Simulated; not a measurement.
# Tb4O6, PBE +U: a self-consistent calculation at fixed positions

Program: an electronic-structure code (development build), plane waves with its own PAW datasets. The cell is a known structure type with other elements put in, at an estimated volume. It was generated, and needn't be a real material. It carries a charge of -2 e.

## Input

Lengths are in Å, energies in eV and positions fractional. Keys for the starting density, mixing and convergence are left out.

```yaml
crystal:
  lattice:
    - [5.80957844, 0.0, 0.0]
    - [-2.90478872, 5.03124915, 0.0]
    - [-2.90478872, 1.67708338, 5.30700168]
  atoms:
    - { symbol: Tb, position: [0.3475, 0.6525, 0.0425] }
    - { symbol: Tb, position: [0.1525, 0.8475, 0.4575] }
    - { symbol: Tb, position: [0.6525, 0.3475, 0.9575] }
    - { symbol: Tb, position: [0.8475, 0.1525, 0.5425] }
    - { symbol: O, position: [0.5559, 0.75, 0.75] }
    - { symbol: O, position: [0.25, 0.0559, 0.75] }
    - { symbol: O, position: [0.9441, 0.4441, 0.75] }
    - { symbol: O, position: [0.4441, 0.25, 0.25] }
    - { symbol: O, position: [0.75, 0.9441, 0.25] }
    - { symbol: O, position: [0.0559, 0.5559, 0.25] }
kpoints:
  mp_grid: { grid: [4, 4, 4], shift: [0.0, 0.0, 0.5] }
magnetization:
  spin_polarized: true
scf:
  occupations: { method: fermi_dirac, width: 0.0795 }
hamiltonian:
  pseudopotentials: { kind: paw }
  xc: pbe
  hubbard:
    projectors: all-electron-ortho-atomic
    sites:
      - { species: Tb, l: f, u_eff: 4.05 }
      - { species: O, l: p, u_eff: 6.01 }
total_charge: -2
basis:
  ecutwfc: 420
```

## Result

- Free energy: -43154.8547 eV per cell, -4315.4855 eV per atom (its zero depends on the PAW datasets)
- Energy extrapolated to zero smearing: -43154.7939 eV per cell
- Valence electrons: 114
- k-points at the start of the run: 32 (the crystal's symmetry wasn't imposed)
- Spin: collinear
- Total spin moment of the cell: about 0.0 μB

Electrons near each atom are the smooth valence density's integral over a sphere (radii in Å: Tb 1.40, O 0.95). The spheres may overlap, only waves up to 11 Å⁻¹ are summed, and the values aren't ionic charges. The spin moments are the program's own, from other spheres that don't overlap.

| Atom | Electrons | Spin moment, μB |
|---|---|---|
| Tb 1 | 17.05 | -5.50 |
| Tb 2 | 17.05 | -5.50 |
| Tb 3 | 17.05 | 5.50 |
| Tb 4 | 17.05 | 5.50 |
| O 5 | 5.83 | 0.00 |
| O 6 | 5.83 | 0.00 |
| O 7 | 5.83 | 0.00 |
| O 8 | 5.83 | 0.00 |
| O 9 | 5.83 | 0.00 |
| O 10 | 5.83 | 0.00 |

Long-wave Fourier components of the smooth valence density, as the integral over the cell of the density times exp(-iG·r), in electrons:

| h k l | d, Å | Re | Im |
|---|---|---|---|
| 0 1 1 | 4.253 | -22.9 | 0.00 |
| 1 0 -1 | 4.253 | -22.9 | 0.00 |
| 1 -1 0 | 4.253 | -22.9 | 0.00 |
| 0 1 -1 | 3.122 | -34.0 | 0.00 |
| 1 0 1 | 3.122 | -34.0 | 0.00 |
| 1 -1 -2 | 3.122 | -34.0 | 0.00 |
| 1 1 0 | 2.905 | 32.3 | 0.00 |
| 1 -2 -1 | 2.905 | 32.3 | 0.00 |
| 2 -1 -1 | 2.905 | 32.3 | 0.00 |
| 0 0 2 | 2.654 | 10.9 | 0.00 |
| 1 1 1 | 2.548 | 20.8 | 0.00 |
| 1 1 -1 | 2.548 | -20.8 | 0.00 |
| 1 -2 -2 | 2.548 | -20.8 | 0.00 |
| 1 -2 0 | 2.548 | 20.8 | 0.00 |

This state isn't known to be the ground state. An open f shell has many self-consistent states, and a run often ends in a higher one.
